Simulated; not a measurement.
# Ta8Al2C6, PBE: a self-consistent calculation at fixed positions

Program: an electronic-structure code (development build), plane waves with its own PAW datasets. The cell is strained, with displaced atoms. It was generated, and needn't be a real material.

## Input

Lengths are in Å, energies in eV and positions fractional. Keys for the starting density, mixing and convergence are left out.

```yaml
crystal:
  lattice:
    - [1.528818, 2.648428, -0.051919]
    - [-1.593042, 2.685507, 0.027978]
    - [-0.618966, -0.107079, 23.855823]
  atoms:
    - { symbol: Ta, position: [0.324164, 0.356709, 0.052888] }
    - { symbol: Ta, position: [0.671574, 0.657908, 0.550181] }
    - { symbol: Ta, position: [0.343068, 0.327646, 0.44533] }
    - { symbol: Ta, position: [0.623129, 0.678741, 0.941203] }
    - { symbol: Ta, position: [0.005384, 0.022813, 0.157108] }
    - { symbol: Ta, position: [0.00624, 0.993513, 0.660474] }
    - { symbol: Ta, position: [0.000649, 0.981422, 0.340973] }
    - { symbol: Ta, position: [0.001392, 0.991739, 0.842138] }
    - { symbol: Al, position: [0.369747, 0.332417, 0.253164] }
    - { symbol: Al, position: [0.709209, 0.64611, 0.748032] }
    - { symbol: C, position: [0.649978, 0.647985, 0.106629] }
    - { symbol: C, position: [0.334294, 0.345711, 0.609744] }
    - { symbol: C, position: [0.653087, 0.702713, 0.397834] }
    - { symbol: C, position: [0.400912, 0.297004, 0.893976] }
    - { symbol: C, position: [0.025173, 0.978247, 0.002284] }
    - { symbol: C, position: [0.032396, 0.95949, 0.499835] }
kpoints:
  mp_grid: { grid: [7, 7, 1], shift: [0.5, 0.0, 0.5] }
magnetization:
  spin_polarized: false
scf:
  occupations: { method: fermi_dirac }
  lower_state_search: "off"
hamiltonian:
  pseudopotentials: { kind: paw }
  xc: pbe
basis:
  ecutwfc: 420
```

## Result

- Free energy: -82045.3168 eV per cell, -5127.8323 eV per atom (its zero depends on the PAW datasets)
- Energy extrapolated to zero smearing: -82045.2136 eV per cell
- Valence electrons: 134
- k-points at the start of the run: 25
- Spin: not polarised

Electrons near each atom are the smooth valence density's integral over a sphere (radii in Å: Ta 1.40, Al 1.40, C 1.06). The spheres may overlap, only waves up to 11 Å⁻¹ are summed, and the values aren't ionic charges.

| Atom | Electrons |
|---|---|
| Ta 1 | 11.84 |
| Ta 2 | 11.74 |
| Ta 3 | 11.90 |
| Ta 4 | 11.89 |
| Ta 5 | 11.54 |
| Ta 6 | 11.56 |
| Ta 7 | 11.48 |
| Ta 8 | 11.57 |
| Al 9 | 2.27 |
| Al 10 | 2.30 |
| C 11 | 4.21 |
| C 12 | 4.09 |
| C 13 | 4.22 |
| C 14 | 4.35 |
| C 15 | 4.12 |
| C 16 | 4.23 |

Long-wave Fourier components of the smooth valence density, as the integral over the cell of the density times exp(-iG·r), in electrons:

| h k l | d, Å | Re | Im |
|---|---|---|---|
| 0 0 1 | 23.831 | 0.02 | 0.28 |
| 0 0 2 | 11.916 | 24.0 | 1.15 |
| 0 0 3 | 7.944 | -0.95 | -0.76 |
| 0 0 4 | 5.958 | -21.0 | 1.07 |
| 0 0 5 | 4.766 | -3.72 | -0.99 |
| 0 0 6 | 3.972 | 13.3 | -1.36 |
| 0 0 7 | 3.405 | -0.26 | -0.32 |
| 0 0 8 | 2.979 | -15.3 | -3.96 |
| 0 1 0 | 2.721 | 11.2 | 1.62 |
| 0 1 1 | 2.715 | -3.07 | -0.52 |
| 0 1 -1 | 2.691 | 2.89 | -1.07 |
| 0 1 2 | 2.676 | -16.4 | 2.97 |
| 1 1 0 | 2.666 | 13.3 | 0.04 |
| 1 0 0 | 2.664 | 8.76 | -1.65 |

This state isn't known to be the ground state.
